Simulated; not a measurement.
# Ba11O12, PBE +U: a self-consistent calculation at fixed positions

Program: an electronic-structure code (development build), plane waves with its own PAW datasets. The cell is a crystal's, with a point defect. It was generated, and needn't be a real material.

## Input

Lengths are in Å, energies in eV and positions fractional. Keys for the starting density, mixing and convergence are left out.

```yaml
crystal:
  lattice:
    - [0.0, 5.60758792, 5.60758792]
    - [5.60758792, 0.0, 5.60758792]
    - [8.41138188, 8.41138188, 0.0]
  atoms:
    - { symbol: Ba, position: [0.0, 0.0, 0.333333333] }
    - { symbol: Ba, position: [0.0, 0.0, 0.666666667] }
    - { symbol: Ba, position: [0.0, 0.5, 0.0] }
    - { symbol: Ba, position: [0.006889506, 0.493110494, 0.337926337] }
    - { symbol: Ba, position: [0.993110494, 0.506889506, 0.662073663] }
    - { symbol: Ba, position: [0.5, 0.0, 0.0] }
    - { symbol: Ba, position: [0.493110494, 0.006889506, 0.337926337] }
    - { symbol: Ba, position: [0.506889506, 0.993110494, 0.662073663] }
    - { symbol: Ba, position: [0.5, 0.5, 0.0] }
    - { symbol: Ba, position: [0.493110494, 0.493110494, 0.337926337] }
    - { symbol: Ba, position: [0.506889506, 0.506889506, 0.662073663] }
    - { symbol: O, position: [0.25, 0.25, 0.166666667] }
    - { symbol: O, position: [0.25, 0.25, 0.5] }
    - { symbol: O, position: [0.25, 0.25, 0.833333333], spin: 1.0 }
    - { symbol: O, position: [0.25, 0.75, 0.166666667] }
    - { symbol: O, position: [0.25, 0.75, 0.5] }
    - { symbol: O, position: [0.25, 0.75, 0.833333333] }
    - { symbol: O, position: [0.75, 0.25, 0.166666667] }
    - { symbol: O, position: [0.75, 0.25, 0.5] }
    - { symbol: O, position: [0.75, 0.25, 0.833333333] }
    - { symbol: O, position: [0.75, 0.75, 0.166666667], spin: 1.0 }
    - { symbol: O, position: [0.75, 0.75, 0.5] }
    - { symbol: O, position: [0.75, 0.75, 0.833333333] }
kpoints:
  mp_grid: { grid: [3, 3, 2], shift: [0.0, 0.0, 0.0] }
magnetization:
  spin_polarized: true
scf:
  occupations: { method: fermi_dirac }
hamiltonian:
  pseudopotentials: { kind: paw }
  xc: pbe
  hubbard:
    projectors: all-electron-ortho-atomic
    sites: [{ species: O, l: p, u_eff: 8.56 }]
basis:
  ecutwfc: 420
```

## Result

- Free energy: -72254.6544 eV per cell, -3141.5067 eV per atom (its zero depends on the PAW datasets)
- Energy extrapolated to zero smearing: -72254.6544 eV per cell
- Valence electrons: 182
- k-points at the start of the run: 8
- Spin: collinear
- Total spin moment of the cell: about 2.0 μB

Electrons near each atom are the smooth valence density's integral over a sphere (radii in Å: Ba 1.40, O 0.95). The spheres may overlap, only waves up to 11 Å⁻¹ are summed, and the values aren't ionic charges. The spin moments are the program's own, from other spheres that don't overlap.

| Atom | Electrons | Spin moment, μB |
|---|---|---|
| Ba 1 | 7.36 | 0.00 |
| Ba 2 | 7.36 | 0.00 |
| Ba 3 | 7.35 | 0.00 |
| Ba 4 | 7.36 | 0.00 |
| Ba 5 | 7.36 | 0.00 |
| Ba 6 | 7.35 | 0.00 |
| Ba 7 | 7.36 | 0.00 |
| Ba 8 | 7.36 | 0.00 |
| Ba 9 | 7.36 | 0.00 |
| Ba 10 | 7.37 | 0.01 |
| Ba 11 | 7.37 | 0.01 |
| O 12 | 5.69 | 0.00 |
| O 13 | 5.71 | 0.00 |
| O 14 | 5.44 | 0.92 |
| O 15 | 5.65 | 0.00 |
| O 16 | 5.69 | 0.00 |
| O 17 | 5.65 | 0.00 |
| O 18 | 5.65 | 0.00 |
| O 19 | 5.69 | 0.00 |
| O 20 | 5.65 | 0.00 |
| O 21 | 5.44 | 0.92 |
| O 22 | 5.71 | 0.00 |
| O 23 | 5.69 | 0.00 |

Long-wave Fourier components of the smooth valence density, as its integral over the cell times exp(-iG·r), in electrons:

| h k l | d, Å | Re | Im |
|---|---|---|---|
| 0 0 1 | 9.713 | -9.95 | 0.00 |
| 1 1 1 | 6.868 | -5.69 | 0.00 |
| 0 1 0 | 6.475 | -7.35 | 0.00 |
| 0 1 1 | 6.475 | -9.31 | 0.00 |
| 1 0 0 | 6.475 | -7.35 | 0.00 |
| 1 0 1 | 6.475 | -9.31 | 0.00 |
| 1 1 0 | 5.608 | -5.87 | 0.00 |
| 1 1 2 | 5.608 | -8.91 | 0.00 |
| 0 0 2 | 4.856 | -3.99 | 0.00 |
| 0 1 -1 | 4.711 | -3.83 | 0.00 |
| 1 0 -1 | 4.711 | -3.83 | 0.00 |
| 0 1 2 | 4.711 | -5.94 | 0.00 |
| 1 0 2 | 4.711 | -5.94 | 0.00 |
| 1 -1 0 | 3.965 | -5.85 | 0.00 |

This state isn't known to be the ground state.
